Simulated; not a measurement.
# CsF6Sc, PBE: a self-consistent calculation at fixed positions

Program: an electronic-structure code (development build), plane waves with its own PAW datasets. The cell is a known structure type with other elements put in, then strained and with its atoms displaced. It was generated, and needn't be a real material.

## Input

Lengths are in Å, energies in eV and positions fractional. Keys for the starting density, mixing and convergence are left out.

```yaml
crystal:
  lattice:
    - [3.816004, 2.33807, 2.767566]
    - [-3.78456, 2.248341, 2.796837]
    - [-0.061985, -4.650771, 2.835613]
  atoms:
    - { symbol: Cs, position: [0.500808, 0.509763, 0.505371] }
    - { symbol: F, position: [0.72015, 0.765632, 0.086922] }
    - { symbol: F, position: [0.103686, 0.708234, 0.783018] }
    - { symbol: F, position: [0.786594, 0.116146, 0.717222] }
    - { symbol: F, position: [0.290058, 0.208098, 0.894516] }
    - { symbol: F, position: [0.885827, 0.294264, 0.208568] }
    - { symbol: F, position: [0.21192, 0.886193, 0.277619] }
    - { symbol: Sc, position: [0.999688, 0.021431, 0.013002] }
kpoints:
  mp_grid: { grid: [4, 4, 4], shift: [0.0, 0.5, 0.5] }
magnetization:
  spin_polarized: false
scf:
  occupations: { method: fermi_dirac }
  lower_state_search: "off"
hamiltonian:
  pseudopotentials: { kind: paw }
  xc: pbe
basis:
  ecutwfc: 420
```

## Result

- Free energy: -12659.8815 eV per cell, -1582.4852 eV per atom (its zero depends on the PAW datasets)
- Energy extrapolated to zero smearing: -12659.6544 eV per cell
- Valence electrons: 62
- k-points at the start of the run: 32
- Spin: not polarised

Electrons near each atom are the smooth valence density's integral over a sphere (radii in Å: Cs 1.40, F 0.96, Sc 1.40). The spheres may overlap, only waves up to 11 Å⁻¹ are summed, and the values aren't ionic charges.

| Atom | Electrons |
|---|---|
| Cs 1 | 6.68 |
| F 2 | 6.56 |
| F 3 | 6.53 |
| F 4 | 6.59 |
| F 5 | 6.59 |
| F 6 | 6.64 |
| F 7 | 6.62 |
| Sc 8 | 10.57 |

Long-wave Fourier components of the smooth valence density, as its integral over the cell times exp(-iG·r), in electrons:

| h k l | d, Å | Re | Im |
|---|---|---|---|
| 0 0 1 | 5.391 | 13.8 | 0.15 |
| 1 0 0 | 5.218 | 12.9 | 0.49 |
| 0 1 0 | 5.188 | 11.1 | -0.66 |
| 1 0 -1 | 3.994 | 9.08 | 1.44 |
| 0 1 -1 | 3.913 | 8.03 | -0.80 |
| 1 -1 0 | 3.800 | 7.21 | -0.48 |
| 0 1 1 | 3.585 | 13.5 | -0.92 |
| 1 1 0 | 3.569 | 13.7 | -1.75 |
| 1 0 1 | 3.545 | 13.0 | -0.33 |
| 1 1 -1 | 3.191 | 9.90 | -0.23 |
| 1 -1 -1 | 3.139 | 11.3 | -0.12 |
| 1 -1 1 | 3.073 | 9.51 | -0.24 |
| 1 1 1 | 2.800 | -21.3 | -2.55 |
| 0 0 2 | 2.696 | -6.98 | -1.48 |

This state isn't known to be the ground state.
